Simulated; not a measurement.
# Mg3NF3, r2SCAN: a self-consistent calculation at fixed positions

Program: an electronic-structure code (development build), plane waves with its own PAW datasets. The cell is strained, with displaced atoms. It was generated, and needn't be a real material.

## Input

Lengths are in Å, energies in eV and positions fractional. Keys for the starting density, mixing and convergence are left out.

```yaml
crystal:
  lattice:
    - [4.273618, -0.041402, 0.011247]
    - [-0.041402, 4.226561, -0.041593]
    - [0.011247, -0.041593, 4.263886]
  atoms:
    - { symbol: Mg, position: [0.983021, 0.510176, 0.490536] }
    - { symbol: Mg, position: [0.48577, 0.001999, 0.495453] }
    - { symbol: Mg, position: [0.496354, 0.489121, 0.996794] }
    - { symbol: "N", position: [0.511593, 0.494721, 0.493468] }
    - { symbol: F, position: [0.487161, 0.991942, 0.002164] }
    - { symbol: F, position: [0.989723, 0.508097, 0.011416] }
    - { symbol: F, position: [0.015741, 0.000327, 0.49117] }
kpoints:
  mp_grid: { grid: [4, 4, 4], shift: [0.0, 0.0, 0.0] }
magnetization:
  spin_polarized: false
scf:
  occupations: { method: fermi_dirac, width: 0.0286 }
  lower_state_search: "off"
hamiltonian:
  pseudopotentials: { kind: paw }
  xc: r2scan
basis:
  ecutwfc: 500
```

## Result

- Free energy: -8604.1166 eV per cell, -1229.1595 eV per atom (its zero depends on the PAW datasets)
- Energy extrapolated to zero smearing: -8604.1166 eV per cell
- Valence electrons: 56
- k-points at the start of the run: 36
- Spin: not polarised

Electrons near each atom are the smooth valence density's integral over a sphere (radii in Å: Mg 1.40, N 1.02, F 0.96). The spheres may overlap, only waves up to 11 Å⁻¹ are summed, and the values aren't ionic charges.

| Atom | Electrons |
|---|---|
| Mg 1 | 9.54 |
| Mg 2 | 9.53 |
| Mg 3 | 9.47 |
| N 4 | 5.02 |
| F 5 | 6.79 |
| F 6 | 6.78 |
| F 7 | 6.79 |

Long-wave Fourier components of the smooth valence density, as its integral over the cell times exp(-iG·r), in electrons:

| h k l | d, Å | Re | Im |
|---|---|---|---|
| 1 0 0 | 4.273 | -6.33 | -0.44 |
| 0 0 1 | 4.263 | -6.29 | -1.63 |
| 0 1 0 | 4.225 | -6.24 | 0.34 |
| 1 -1 0 | 3.034 | -8.78 | -4.03 |
| 0 1 -1 | 3.031 | -8.94 | -0.40 |
| 1 0 1 | 3.026 | -8.83 | -0.93 |
| 1 0 -1 | 3.010 | -8.87 | 0.76 |
| 1 1 0 | 2.976 | -8.84 | -1.71 |
| 0 1 1 | 2.972 | -8.80 | 0.09 |
| 1 -1 1 | 2.493 | 1.61 | 2.31 |
| 1 1 -1 | 2.452 | 2.05 | 0.54 |
| 1 -1 -1 | 2.452 | 2.05 | 0.83 |
| 1 1 1 | 2.428 | 1.94 | 2.01 |
| 2 0 0 | 2.136 | 32.9 | 2.66 |

This state isn't known to be the ground state.
